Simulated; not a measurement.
# Nb2Si2O8, PBE: a self-consistent calculation at fixed positions

Program: an electronic-structure code (development build), plane waves with its own PAW datasets. The cell is a known structure type with other elements put in, then strained and with its atoms displaced. It was generated, and needn't be a real material.

## Input

Lengths are in Å, energies in eV and positions fractional. Keys for the starting density, mixing and convergence are left out.

```yaml
crystal:
  lattice:
    - [-3.189141, 3.176495, 2.808365]
    - [3.201812, -3.188458, 2.836321]
    - [3.203242, 3.20256, -2.821942]
  atoms:
    - { symbol: Nb, position: [0.90981, 0.137119, 0.773138] }
    - { symbol: Nb, position: [0.115425, 0.877266, 0.261855] }
    - { symbol: Si, position: [0.608913, 0.360119, 0.24055] }
    - { symbol: Si, position: [0.365236, 0.608786, 0.750307] }
    - { symbol: O, position: [0.2852, 0.221689, 0.090235] }
    - { symbol: O, position: [0.211367, 0.650212, 0.945392] }
    - { symbol: O, position: [0.614626, 0.180338, 0.415069] }
    - { symbol: O, position: [0.175408, 0.264077, 0.564436] }
    - { symbol: O, position: [0.737022, 0.798895, 0.944483] }
    - { symbol: O, position: [0.809492, 0.736367, 0.416797] }
    - { symbol: O, position: [0.384108, 0.808269, 0.585607] }
    - { symbol: O, position: [0.810916, 0.369167, 0.067709] }
kpoints:
  mp_grid: { grid: [4, 4, 4], shift: [0.0, 0.5, 0.0] }
magnetization:
  spin_polarized: false
scf:
  occupations: { method: gaussian, width: 0.02 }
  lower_state_search: "off"
hamiltonian:
  pseudopotentials: { kind: paw }
  xc: pbe
basis:
  ecutwfc: 420
```

## Result

- Free energy: -14921.4703 eV per cell, -1243.4559 eV per atom (its zero depends on the PAW datasets)
- Energy extrapolated to zero smearing: -14921.4699 eV per cell
- Valence electrons: 82
- k-points at the start of the run: 32
- Spin: not polarised

Electrons near each atom are the smooth valence density's integral over a sphere (radii in Å: Nb 1.40, Si 1.40, O 0.95). The spheres may overlap, only waves up to 11 Å⁻¹ are summed, and the values aren't ionic charges.

| Atom | Electrons |
|---|---|
| Nb 1 | 11.73 |
| Nb 2 | 11.86 |
| Si 3 | 9.61 |
| Si 4 | 9.36 |
| O 5 | 6.15 |
| O 6 | 5.98 |
| O 7 | 5.97 |
| O 8 | 6.07 |
| O 9 | 5.96 |
| O 10 | 5.97 |
| O 11 | 5.94 |
| O 12 | 5.94 |

Long-wave Fourier components of the smooth valence density, as its integral over the cell times exp(-iG·r), in electrons:

| h k l | d, Å | Re | Im |
|---|---|---|---|
| 0 0 1 | 4.530 | 1.48 | -2.07 |
| 1 -1 0 | 4.510 | 1.59 | 0.74 |
| 0 1 0 | 4.244 | 8.56 | -0.40 |
| 0 1 -1 | 4.236 | -8.75 | 0.01 |
| 1 0 -1 | 4.225 | 6.00 | 0.42 |
| 1 0 0 | 4.218 | 9.45 | -1.26 |
| 1 -1 -1 | 3.203 | 23.0 | 1.53 |
| 1 -1 1 | 3.189 | -23.4 | 0.55 |
| 1 1 -1 | 2.822 | -2.65 | -0.81 |
| 0 1 1 | 2.558 | -3.67 | -0.38 |
| 1 -2 0 | 2.555 | 1.34 | 0.26 |
| 1 0 -2 | 2.554 | 4.18 | -0.94 |
| 0 1 -2 | 2.553 | 1.85 | -1.14 |
| 1 -2 1 | 2.550 | 1.14 | 0.90 |

This state isn't known to be the ground state.
